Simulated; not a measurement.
# Hg4Ni2, a composed functional: a self-consistent calculation at fixed positions

Program: an electronic-structure code (development build), plane waves with its own PAW datasets. The cell is a known structure type with other elements put in, then strained and with its atoms displaced. It was generated, and needn't be a real material.

## Input

Lengths are in Å, energies in eV and positions fractional. Keys for the starting density, mixing and convergence are left out.

```yaml
crystal:
  lattice:
    - [-0.035055, -0.048419, 5.384672]
    - [3.432207, -3.478164, 2.700861]
    - [3.473919, 3.484821, -2.745587]
  atoms:
    - { symbol: Hg, position: [0.672078, 0.496827, 0.821775] }
    - { symbol: Hg, position: [0.204297, 0.161874, 0.514435] }
    - { symbol: Hg, position: [0.351516, 0.462124, 0.160925] }
    - { symbol: Hg, position: [0.802106, 0.812404, 0.454797] }
    - { symbol: Ni, position: [0.205391, 0.984609, 0.983831] }
    - { symbol: Ni, position: [0.776277, 0.008943, 0.039206] }
kpoints:
  mp_grid: { grid: [4, 4, 4], shift: [0.0, 0.5, 0.5] }
magnetization:
  spin_polarized: false
scf:
  occupations: { method: cold, width: 0.2961 }
  lower_state_search: "off"
hamiltonian:
  pseudopotentials: { kind: paw }
  xc: { exchange: b88, correlation: pbe }
basis:
  ecutwfc: 420
```

## Result

- Free energy: -67116.1401 eV per cell, -11186.0233 eV per atom (its zero depends on the PAW datasets)
- Energy extrapolated to zero smearing: -67116.2071 eV per cell
- Valence electrons: 116
- k-points at the start of the run: 32
- Spin: not polarised

Electrons near each atom are the smooth valence density's integral over a sphere (radii in Å: Hg 1.40, Ni 1.38). The spheres may overlap, only waves up to 11 Å⁻¹ are summed, and the values aren't ionic charges.

| Atom | Electrons |
|---|---|
| Hg 1 | 18.49 |
| Hg 2 | 18.50 |
| Hg 3 | 18.51 |
| Hg 4 | 18.51 |
| Ni 5 | 17.28 |
| Ni 6 | 17.33 |

Long-wave Fourier components of the smooth valence density, as its integral over the cell times exp(-iG·r), in electrons:

| h k l | d, Å | Re | Im |
|---|---|---|---|
| 0 0 1 | 4.890 | 15.2 | -4.55 |
| 0 1 0 | 4.882 | 14.5 | -2.36 |
| 1 1 -1 | 4.285 | 3.64 | -0.06 |
| 1 0 -1 | 4.273 | 1.68 | 0.00 |
| 1 1 0 | 4.219 | 0.71 | 0.12 |
| 1 0 0 | 4.211 | -0.31 | 1.44 |
| 0 1 -1 | 3.457 | 0.95 | 2.14 |
| 0 1 1 | 3.453 | 4.55 | -5.78 |
| 1 1 -2 | 2.708 | -32.9 | 2.17 |
| 1 0 -2 | 2.704 | 33.2 | -7.83 |
| 2 1 -1 | 2.692 | 20.6 | -7.88 |
| 1 2 -1 | 2.691 | 42.3 | 3.81 |
| 1 -1 -1 | 2.682 | -31.1 | 6.55 |
| 1 2 0 | 2.674 | -19.3 | -3.49 |

This state isn't known to be the ground state.
